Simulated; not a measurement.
# W4Te8, r2SCAN: a self-consistent calculation at fixed positions

Program: an electronic-structure code (development build), plane waves with its own PAW datasets. The cell is strained, with displaced atoms. It was generated, and needn't be a real material.

## Input

Lengths are in Å, energies in eV and positions fractional. Keys for the starting density, mixing and convergence are left out.

```yaml
crystal:
  lattice:
    - [6.336344, 0.006338, 0.002659]
    - [0.003527, 3.526052, -0.010006]
    - [0.005955, -0.040271, 14.25486]
  atoms:
    - { symbol: W, position: [0.502813, 0.006066, 0.993039] }
    - { symbol: W, position: [0.510575, 0.504668, 0.476432] }
    - { symbol: W, position: [0.860953, 0.444218, 0.010984] }
    - { symbol: W, position: [0.104297, 0.001252, 0.508007] }
    - { symbol: Te, position: [0.272277, 0.498019, 0.10073] }
    - { symbol: Te, position: [0.740839, 0.000859, 0.592401] }
    - { symbol: Te, position: [0.383716, 0.048963, 0.334584] }
    - { symbol: Te, position: [0.605463, 0.404731, 0.86772] }
    - { symbol: Te, position: [0.842963, 0.481937, 0.40021] }
    - { symbol: Te, position: [0.132012, 0.931938, 0.878178] }
    - { symbol: Te, position: [0.794282, 0.057006, 0.159402] }
    - { symbol: Te, position: [0.192136, 0.529486, 0.641608] }
kpoints:
  mp_grid: { grid: [3, 5, 2], shift: [0.0, 0.5, 0.0] }
magnetization:
  spin_polarized: false
scf:
  occupations: { method: fermi_dirac }
  lower_state_search: "off"
hamiltonian:
  pseudopotentials: { kind: paw }
  xc: r2scan
basis:
  ecutwfc: 500
```

## Result

- Free energy: -97544.7094 eV per cell, -8128.7258 eV per atom (its zero depends on the PAW datasets)
- Energy extrapolated to zero smearing: -97544.6594 eV per cell
- Valence electrons: 184
- k-points at the start of the run: 16
- Spin: not polarised

Electrons near each atom are the smooth valence density's integral over a sphere (radii in Å: W 1.40, Te 1.40). The spheres may overlap, only waves up to 11 Å⁻¹ are summed, and the values aren't ionic charges.

| Atom | Electrons |
|---|---|
| W 1 | 12.60 |
| W 2 | 12.51 |
| W 3 | 12.36 |
| W 4 | 12.43 |
| Te 5 | 14.20 |
| Te 6 | 14.26 |
| Te 7 | 14.11 |
| Te 8 | 14.45 |
| Te 9 | 14.40 |
| Te 10 | 14.05 |
| Te 11 | 14.16 |
| Te 12 | 14.21 |

Long-wave Fourier components of the smooth valence density, as the integral over the cell of the density times exp(-iG·r), in electrons:

| h k l | d, Å | Re | Im |
|---|---|---|---|
| 0 0 1 | 14.255 | -0.52 | -3.61 |
| 0 0 2 | 7.127 | 46.3 | 2.61 |
| 1 0 0 | 6.336 | -4.95 | 3.97 |
| 1 0 1 | 5.792 | 0.74 | 7.22 |
| 1 0 -1 | 5.788 | -11.4 | -3.17 |
| 0 0 3 | 4.752 | -4.28 | 5.45 |
| 1 0 2 | 4.737 | -2.56 | -6.49 |
| 1 0 -2 | 4.734 | 0.87 | 21.2 |
| 1 0 3 | 3.803 | -7.78 | -7.51 |
| 1 0 -3 | 3.800 | -3.90 | -6.59 |
| 0 0 4 | 3.564 | -35.7 | -3.02 |
| 0 1 0 | 3.526 | 0.49 | -11.1 |
| 0 1 -1 | 3.427 | 6.24 | -1.04 |
| 0 1 1 | 3.418 | -7.35 | -8.86 |

This state isn't known to be the ground state.
